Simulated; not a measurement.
# Se6, r2SCAN: a self-consistent calculation at fixed positions

Program: an electronic-structure code (development build), plane waves with its own PAW datasets. The cell is a known structure type with other elements put in, at an estimated volume. It was generated, and needn't be a real material.

## Input

Lengths are in Å, energies in eV and positions fractional. Keys for the starting density, mixing and convergence are left out.

```yaml
crystal:
  lattice:
    - [5.703843, 3.293119, 1.492271]
    - [-5.703843, 3.293119, 1.492271]
    - [0.0, -6.586228, 1.492271]
  atoms:
    - { symbol: Se, position: [0.5845, 0.351, 0.2465] }
    - { symbol: Se, position: [0.2465, 0.5845, 0.351] }
    - { symbol: Se, position: [0.351, 0.2465, 0.5845] }
    - { symbol: Se, position: [0.4155, 0.649, 0.7535] }
    - { symbol: Se, position: [0.7535, 0.4155, 0.649] }
    - { symbol: Se, position: [0.649, 0.7535, 0.4155] }
kpoints:
  mp_grid: { grid: [5, 5, 5], shift: [0.5, 0.5, 0.5] }
magnetization:
  spin_polarized: false
scf:
  occupations: { method: fermi_dirac }
  lower_state_search: "off"
hamiltonian:
  pseudopotentials: { kind: paw }
  xc: r2scan
total_charge: -2
basis:
  ecutwfc: 500
```

## Result

- Free energy: -32850.6190 eV per cell, -5475.1032 eV per atom (its zero depends on the PAW datasets)
- Energy extrapolated to zero smearing: -32850.5560 eV per cell
- Valence electrons: 98
- k-points at the start of the run: 23
- Spin: not polarised

Electrons near each atom are the smooth valence density's integral over a sphere (radii in Å: Se 1.40). The spheres may overlap, only waves up to 11 Å⁻¹ are summed, and the values aren't ionic charges.

| Atom | Electrons |
|---|---|
| Se 1 | 15.50 |
| Se 2 | 15.50 |
| Se 3 | 15.50 |
| Se 4 | 15.50 |
| Se 5 | 15.50 |
| Se 6 | 15.50 |

Long-wave Fourier components of the smooth valence density, as its integral over the cell times exp(-iG·r), in electrons:

| h k l | d, Å | Re | Im |
|---|---|---|---|
| 0 1 -1 | 5.704 | 10.5 | 0.00 |
| 1 0 -1 | 5.704 | 10.5 | 0.00 |
| 1 -1 0 | 5.704 | 10.5 | 0.00 |
| 0 0 1 | 4.078 | -36.4 | 0.00 |
| 0 1 0 | 4.078 | -36.4 | 0.00 |
| 1 0 0 | 4.078 | -36.4 | 0.00 |
| 1 1 -1 | 3.317 | -8.42 | 0.00 |
| 1 -1 1 | 3.317 | -8.42 | 0.00 |
| 1 -1 -1 | 3.317 | -8.42 | 0.00 |
| 1 1 -2 | 3.293 | -26.3 | 0.00 |
| 1 -2 1 | 3.293 | -26.3 | 0.00 |
| 2 -1 -1 | 3.293 | -26.3 | 0.00 |
| 0 1 -2 | 2.868 | 47.6 | 0.00 |
| 0 2 -1 | 2.868 | 6.17 | 0.00 |

This state isn't known to be the ground state.
